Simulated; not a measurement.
# O11BBa4Sb2Bi2, r2SCAN: a self-consistent calculation at fixed positions

Program: an electronic-structure code (development build), plane waves with its own PAW datasets. The cell is a crystal's, with a point defect. It was generated, and needn't be a real material.

## Input

Lengths are in Å, energies in eV and positions fractional. Keys for the starting density, mixing and convergence are left out.

```yaml
crystal:
  lattice:
    - [3.028438, -5.159174, -0.079512]
    - [5.915615, 3.30758, -5.078459]
    - [2.955903, 1.765312, 5.180862]
  atoms:
    - { symbol: O, position: [0.995638, 0.251102, 0.014308] }
    - { symbol: O, position: [0.449302, 0.781712, 0.510343] }
    - { symbol: O, position: [0.782542, 0.968308, 0.270768] }
    - { symbol: B, position: [0.256203, 0.440952, 0.750358] }
    - { symbol: O, position: [0.785526, 0.496567, 0.776899] }
    - { symbol: O, position: [0.248617, 0.009347, 0.212316] }
    - { symbol: O, position: [0.530585, 0.212465, 0.531585] }
    - { symbol: O, position: [0.000788, 0.738923, 0.005811] }
    - { symbol: O, position: [0.721053, 0.511142, 0.215981] }
    - { symbol: O, position: [0.244369, 0.015826, 0.712201] }
    - { symbol: O, position: [0.705735, 0.975331, 0.759272] }
    - { symbol: O, position: [0.166891, 0.467872, 0.247178] }
    - { symbol: Ba, position: [0.00428, 0.264923, 0.541635] }
    - { symbol: Ba, position: [0.513253, 0.759503, 0.013581] }
    - { symbol: Ba, position: [0.986426, 0.713232, 0.468451] }
    - { symbol: Ba, position: [0.51169, 0.258653, 0.993741] }
    - { symbol: Sb, position: [0.031117, 0.486421, 0.98878] }
    - { symbol: Sb, position: [0.538621, 0.99231, 0.509481] }
    - { symbol: Bi, position: [0.053808, 0.010008, 0.98475] }
    - { symbol: Bi, position: [0.506337, 0.453103, 0.465433] }
kpoints:
  mp_grid: { grid: [3, 2, 3], shift: [0.0, 0.5, 0.5] }
magnetization:
  spin_polarized: false
scf:
  occupations: { method: fermi_dirac }
  lower_state_search: "off"
hamiltonian:
  pseudopotentials: { kind: paw }
  xc: r2scan
basis:
  ecutwfc: 500
```

## Result

- Free energy: -68089.2908 eV per cell, -3404.4645 eV per atom (its zero depends on the PAW datasets)
- Energy extrapolated to zero smearing: -68089.1737 eV per cell
- Valence electrons: 169
- k-points at the start of the run: 9
- Spin: not polarised

Electrons near each atom are the smooth valence density's integral over a sphere (radii in Å: O 0.95, B 1.15, Ba 1.40, Sb 1.40, Bi 1.40). The spheres may overlap, only waves up to 11 Å⁻¹ are summed, and the values aren't ionic charges.

| Atom | Electrons |
|---|---|
| O 1 | 5.78 |
| O 2 | 5.72 |
| O 3 | 5.63 |
| B 4 | 2.96 |
| O 5 | 5.70 |
| O 6 | 5.82 |
| O 7 | 5.84 |
| O 8 | 5.64 |
| O 9 | 5.69 |
| O 10 | 5.72 |
| O 11 | 5.79 |
| O 12 | 5.85 |
| Ba 13 | 7.47 |
| Ba 14 | 7.35 |
| Ba 15 | 7.36 |
| Ba 16 | 7.42 |
| Sb 17 | 14.06 |
| Sb 18 | 14.05 |
| Bi 19 | 13.37 |
| Bi 20 | 12.91 |

Long-wave Fourier components of the smooth valence density, as its integral over the cell times exp(-iG·r), in electrons:

| h k l | d, Å | Re | Im |
|---|---|---|---|
| 0 1 0 | 8.453 | 3.18 | -6.09 |
| 0 0 1 | 6.210 | 2.60 | -1.90 |
| 1 0 0 | 5.981 | 2.79 | 1.33 |
| 0 1 -1 | 5.145 | -9.14 | -6.09 |
| 1 1 0 | 4.938 | -12.3 | -3.23 |
| 0 1 1 | 4.875 | -0.69 | 7.61 |
| 1 -1 0 | 4.828 | -5.93 | -3.92 |
| 1 0 -1 | 4.338 | 41.7 | -4.60 |
| 1 0 1 | 4.278 | 38.0 | -6.78 |
| 0 2 0 | 4.226 | 36.4 | 11.3 |
| 1 1 -1 | 3.951 | -2.94 | -5.57 |
| 1 -1 1 | 3.851 | 6.14 | -6.89 |
| 1 1 1 | 3.784 | 4.24 | -12.2 |
| 1 -1 -1 | 3.773 | 3.86 | 3.49 |

This state isn't known to be the ground state.
